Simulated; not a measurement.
# Si3La2, a composed functional: a self-consistent calculation at fixed positions

Program: an electronic-structure code (development build), plane waves with its own PAW datasets. The cell is a crystal's, with a point defect. It was generated, and needn't be a real material.

## Input

Lengths are in Å, energies in eV and positions fractional. Keys for the starting density, mixing and convergence are left out.

```yaml
crystal:
  lattice:
    - [-0.138518, 4.460308, -0.145353]
    - [4.304827, -0.138518, -0.031356]
    - [2.133511, 2.394322, -6.979643]
  atoms:
    - { symbol: Si, position: [0.411363, 0.421177, 0.164549] }
    - { symbol: Si, position: [0.160776, 0.673053, 0.659108] }
    - { symbol: Si, position: [0.321697, 0.829999, 0.339135] }
    - { symbol: La, position: [0.00604, 0.004411, 0.996846] }
    - { symbol: La, position: [0.756259, 0.24186, 0.505006] }
kpoints:
  mp_grid: { grid: [4, 5, 3], shift: [0.5, 0.0, 0.5] }
magnetization:
  spin_polarized: false
scf:
  occupations: { method: gaussian, width: 0.0255 }
  lower_state_search: "off"
hamiltonian:
  pseudopotentials: { kind: paw }
  xc: { exchange: { rpbe: 0.84, b88: 0.16 }, correlation: pbe }
basis:
  ecutwfc: 420
```

## Result

- Free energy: -14443.4487 eV per cell, -2888.6897 eV per atom (its zero depends on the PAW datasets)
- Energy extrapolated to zero smearing: -14443.4477 eV per cell
- Valence electrons: 34
- k-points at the start of the run: 30
- Spin: not polarised

Electrons near each atom are the smooth valence density's integral over a sphere (radii in Å: Si 1.40, La 1.40). The spheres may overlap, only waves up to 11 Å⁻¹ are summed, and the values aren't ionic charges.

| Atom | Electrons |
|---|---|
| Si 1 | 3.28 |
| Si 2 | 3.38 |
| Si 3 | 3.54 |
| La 4 | 8.18 |
| La 5 | 8.20 |

Long-wave Fourier components of the smooth valence density, as its integral over the cell times exp(-iG·r), in electrons:

| h k l | d, Å | Re | Im |
|---|---|---|---|
| 0 0 1 | 6.879 | -1.82 | -2.29 |
| 1 0 1 | 4.316 | 3.83 | -1.57 |
| 1 0 0 | 4.150 | 4.96 | 1.12 |
| 0 1 1 | 4.123 | 4.02 | 3.45 |
| 0 1 0 | 4.082 | 4.40 | -3.50 |
| 0 0 2 | 3.440 | 7.76 | -1.58 |
| 1 0 2 | 3.305 | 4.93 | 5.84 |
| 1 -1 0 | 3.194 | -1.19 | 0.30 |
| 0 1 2 | 3.164 | 4.29 | -2.99 |
| 0 1 -1 | 3.109 | 3.79 | 2.75 |
| 1 0 -1 | 3.090 | 4.03 | -5.39 |
| 1 1 1 | 2.996 | -0.91 | -0.17 |
| 1 -1 1 | 2.936 | 9.39 | -1.10 |
| 1 -1 -1 | 2.859 | 8.73 | 0.47 |

This state isn't known to be the ground state.
